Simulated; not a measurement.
# Co2O2, r2SCAN: a self-consistent calculation at fixed positions

Program: an electronic-structure code (development build), plane waves with its own PAW datasets. The cell is a known structure type with other elements put in, at an estimated volume. It was generated, and needn't be a real material.

## Input

Lengths are in Å, energies in eV and positions fractional. Keys for the starting density, mixing and convergence are left out.

```yaml
crystal:
  lattice:
    - [2.2593977, 2.2593977, 0.0]
    - [-2.2593977, 2.2593977, 0.0]
    - [0.0, 0.0, 4.5187954]
  atoms:
    - { symbol: Co, position: [0.0, 0.0, 0.0], spin: 3.0 }
    - { symbol: Co, position: [0.5, 0.5, 0.5], spin: 3.0 }
    - { symbol: O, position: [0.5, 0.0, 0.25] }
    - { symbol: O, position: [0.0, 0.5, 0.75] }
kpoints:
  mp_grid: { grid: [6, 6, 4], shift: [0.5, 0.5, 0.0] }
magnetization:
  spin_polarized: true
scf:
  occupations: { method: fermi_dirac }
hamiltonian:
  pseudopotentials: { kind: paw }
  xc: r2scan
basis:
  ecutwfc: 500
```

## Result

- Free energy: -11399.5169 eV per cell, -2849.8792 eV per atom (its zero depends on the PAW datasets)
- Energy extrapolated to zero smearing: -11399.5161 eV per cell
- Valence electrons: 46
- k-points at the start of the run: 72 (the crystal's symmetry wasn't imposed)
- Spin: collinear
- Total spin moment of the cell: about 0.0 μB

Electrons near each atom are the smooth valence density's integral over a sphere (radii in Å: Co 1.39, O 0.95). The spheres may overlap, only waves up to 11 Å⁻¹ are summed, and the values aren't ionic charges. The spin moments are the program's own, from other spheres that don't overlap.

| Atom | Electrons | Spin moment, μB |
|---|---|---|
| Co 1 | 16.88 | -2.30 |
| Co 2 | 16.88 | 2.30 |
| O 3 | 5.77 | 0.00 |
| O 4 | 5.77 | 0.00 |

Long-wave Fourier components of the smooth valence density, as its integral over the cell times exp(-iG·r), in electrons:

| h k l | d, Å | Re | Im |
|---|---|---|---|
| 0 1 1 | 2.609 | 23.1 | -8.20 |
| 0 1 -1 | 2.609 | 23.1 | 8.20 |
| 1 0 1 | 2.609 | 23.1 | 8.20 |
| 1 0 -1 | 2.609 | 23.1 | -8.20 |
| 0 0 2 | 2.259 | 14.2 | 0.00 |
| 1 1 0 | 2.259 | 14.2 | 0.00 |
| 1 -1 0 | 2.259 | 14.2 | 0.00 |
| 0 2 0 | 1.598 | 19.5 | 0.00 |
| 1 1 2 | 1.598 | 19.5 | 0.00 |
| 1 1 -2 | 1.598 | 19.5 | 0.00 |
| 1 -1 2 | 1.598 | 19.5 | 0.00 |
| 1 -1 -2 | 1.598 | 19.5 | 0.00 |
| 2 0 0 | 1.598 | 19.5 | 0.00 |
| 0 1 3 | 1.363 | 12.6 | 2.77 |

This state isn't known to be the ground state.
